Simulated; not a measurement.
# PtRb2Cl6, a composed functional: a self-consistent calculation at fixed positions

Program: an electronic-structure code (development build), plane waves with its own PAW datasets. The cell is strained, with displaced atoms. It was generated, and needn't be a real material.

## Input

Lengths are in Å, energies in eV and positions fractional. Keys for the starting density, mixing and convergence are left out.

```yaml
crystal:
  lattice:
    - [0.038, 5.000337, 4.990816]
    - [5.067518, -0.01472, 5.043535]
    - [5.03954, 5.025078, 0.013258]
  atoms:
    - { symbol: Pt, position: [0.014172, 0.975664, 0.008491] }
    - { symbol: Rb, position: [0.242437, 0.255677, 0.254415] }
    - { symbol: Rb, position: [0.741216, 0.758711, 0.746743] }
    - { symbol: Cl, position: [0.763987, 0.254898, 0.220618] }
    - { symbol: Cl, position: [0.227963, 0.780754, 0.229879] }
    - { symbol: Cl, position: [0.235973, 0.767946, 0.766713] }
    - { symbol: Cl, position: [0.791386, 0.233303, 0.780692] }
    - { symbol: Cl, position: [0.243092, 0.22828, 0.766211] }
    - { symbol: Cl, position: [0.762384, 0.754934, 0.243748] }
kpoints:
  mp_grid: { grid: [3, 3, 3], shift: [0.0, 0.0, 0.0] }
magnetization:
  spin_polarized: false
scf:
  occupations: { method: methfessel_paxton, width: 0.1678 }
  lower_state_search: "off"
hamiltonian:
  pseudopotentials: { kind: paw }
  xc: { exchange: r2scan, correlation: pbe }
basis:
  ecutwfc: 500
```

## Result

- Free energy: -25604.9893 eV per cell, -2844.9988 eV per atom (its zero depends on the PAW datasets)
- Energy extrapolated to zero smearing: -25604.9893 eV per cell
- Valence electrons: 78
- k-points at the start of the run: 14
- Spin: not polarised

Electrons near each atom are the smooth valence density's integral over a sphere (radii in Å: Pt 1.40, Rb 1.40, Cl 1.28). The spheres may overlap, only waves up to 11 Å⁻¹ are summed, and the values aren't ionic charges.

| Atom | Electrons |
|---|---|
| Pt 1 | 17.17 |
| Rb 2 | 7.45 |
| Rb 3 | 7.45 |
| Cl 4 | 6.20 |
| Cl 5 | 6.39 |
| Cl 6 | 6.30 |
| Cl 7 | 6.32 |
| Cl 8 | 6.22 |
| Cl 9 | 6.24 |

Long-wave Fourier components of the smooth valence density, as its integral over the cell times exp(-iG·r), in electrons:

| h k l | d, Å | Re | Im |
|---|---|---|---|
| 0 1 0 | 5.835 | 18.5 | 2.18 |
| 1 1 1 | 5.812 | 20.0 | -0.25 |
| 0 0 1 | 5.792 | 19.4 | -0.84 |
| 1 0 0 | 5.754 | 19.2 | -1.46 |
| 0 1 1 | 5.034 | 12.7 | 1.85 |
| 1 0 1 | 5.020 | 13.1 | -1.83 |
| 1 1 0 | 5.010 | 12.5 | -1.47 |
| 1 2 1 | 3.575 | 13.5 | 0.45 |
| 0 1 -1 | 3.560 | 13.7 | 0.53 |
| 1 1 2 | 3.558 | 14.4 | 0.55 |
| 1 -1 0 | 3.551 | 13.6 | -3.05 |
| 2 1 1 | 3.532 | 14.3 | 0.98 |
| 1 0 -1 | 3.528 | 13.7 | 0.09 |
| 0 2 1 | 3.045 | 10.6 | 2.83 |

This state isn't known to be the ground state.
